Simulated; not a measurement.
# Ni4Se8, revPBE: a self-consistent calculation at fixed positions

Program: an electronic-structure code (development build), plane waves with its own PAW datasets. The cell is a known structure type with other elements put in, at an estimated volume. It was generated, and needn't be a real material.

## Input

Lengths are in Å, energies in eV and positions fractional. Keys for the starting density, mixing and convergence are left out.

```yaml
crystal:
  lattice:
    - [5.885368, 0.0, 0.0]
    - [0.0, 5.885368, 0.0]
    - [0.0, 0.0, 5.885368]
  atoms:
    - { symbol: Ni, position: [0.0, 0.0, 0.0] }
    - { symbol: Ni, position: [0.5, 0.0, 0.5] }
    - { symbol: Ni, position: [0.5, 0.5, 0.0] }
    - { symbol: Ni, position: [0.0, 0.5, 0.5] }
    - { symbol: Se, position: [0.3939, 0.3939, 0.3939] }
    - { symbol: Se, position: [0.1061, 0.6061, 0.8939] }
    - { symbol: Se, position: [0.8939, 0.1061, 0.6061] }
    - { symbol: Se, position: [0.6061, 0.8939, 0.1061] }
    - { symbol: Se, position: [0.6061, 0.6061, 0.6061] }
    - { symbol: Se, position: [0.8939, 0.3939, 0.1061] }
    - { symbol: Se, position: [0.1061, 0.8939, 0.3939] }
    - { symbol: Se, position: [0.3939, 0.1061, 0.8939] }
kpoints:
  mp_grid: { grid: [3, 3, 3], shift: [0.5, 0.5, 0.5] }
magnetization:
  spin_polarized: false
scf:
  occupations: { method: methfessel_paxton, width: 0.1554 }
  lower_state_search: "off"
hamiltonian:
  pseudopotentials: { kind: paw }
  xc: revpbe
basis:
  ecutwfc: 420
```

## Result

- Free energy: -67160.6764 eV per cell, -5596.7230 eV per atom (its zero depends on the PAW datasets)
- Energy extrapolated to zero smearing: -67160.6762 eV per cell
- Valence electrons: 200
- k-points at the start of the run: 4
- Spin: not polarised

Electrons near each atom are the smooth valence density's integral over a sphere (radii in Å: Ni 1.38, Se 1.40). The spheres may overlap, only waves up to 11 Å⁻¹ are summed, and the values aren't ionic charges.

| Atom | Electrons |
|---|---|
| Ni 1 | 17.72 |
| Ni 2 | 17.72 |
| Ni 3 | 17.72 |
| Ni 4 | 17.72 |
| Se 5 | 15.26 |
| Se 6 | 15.26 |
| Se 7 | 15.26 |
| Se 8 | 15.26 |
| Se 9 | 15.26 |
| Se 10 | 15.26 |
| Se 11 | 15.26 |
| Se 12 | 15.26 |

Long-wave Fourier components of the smooth valence density, as its integral over the cell times exp(-iG·r), in electrons:

| h k l | d, Å | Re | Im |
|---|---|---|---|
| 1 1 1 | 3.398 | 12.4 | 0.00 |
| 1 1 -1 | 3.398 | 12.4 | 0.00 |
| 1 -1 1 | 3.398 | 12.4 | 0.00 |
| 1 -1 -1 | 3.398 | 12.4 | 0.00 |
| 0 0 2 | 2.943 | 74.2 | 0.00 |
| 0 2 0 | 2.943 | 74.2 | 0.00 |
| 2 0 0 | 2.943 | 74.2 | 0.00 |
| 0 2 1 | 2.632 | 47.6 | 0.00 |
| 0 2 -1 | 2.632 | -47.6 | 0.00 |
| 1 0 2 | 2.632 | 47.6 | 0.00 |
| 1 0 -2 | 2.632 | -47.6 | 0.00 |
| 2 1 0 | 2.632 | 47.6 | 0.00 |
| 2 -1 0 | 2.632 | -47.6 | 0.00 |
| 1 1 2 | 2.403 | -34.9 | 0.00 |

This state isn't known to be the ground state.
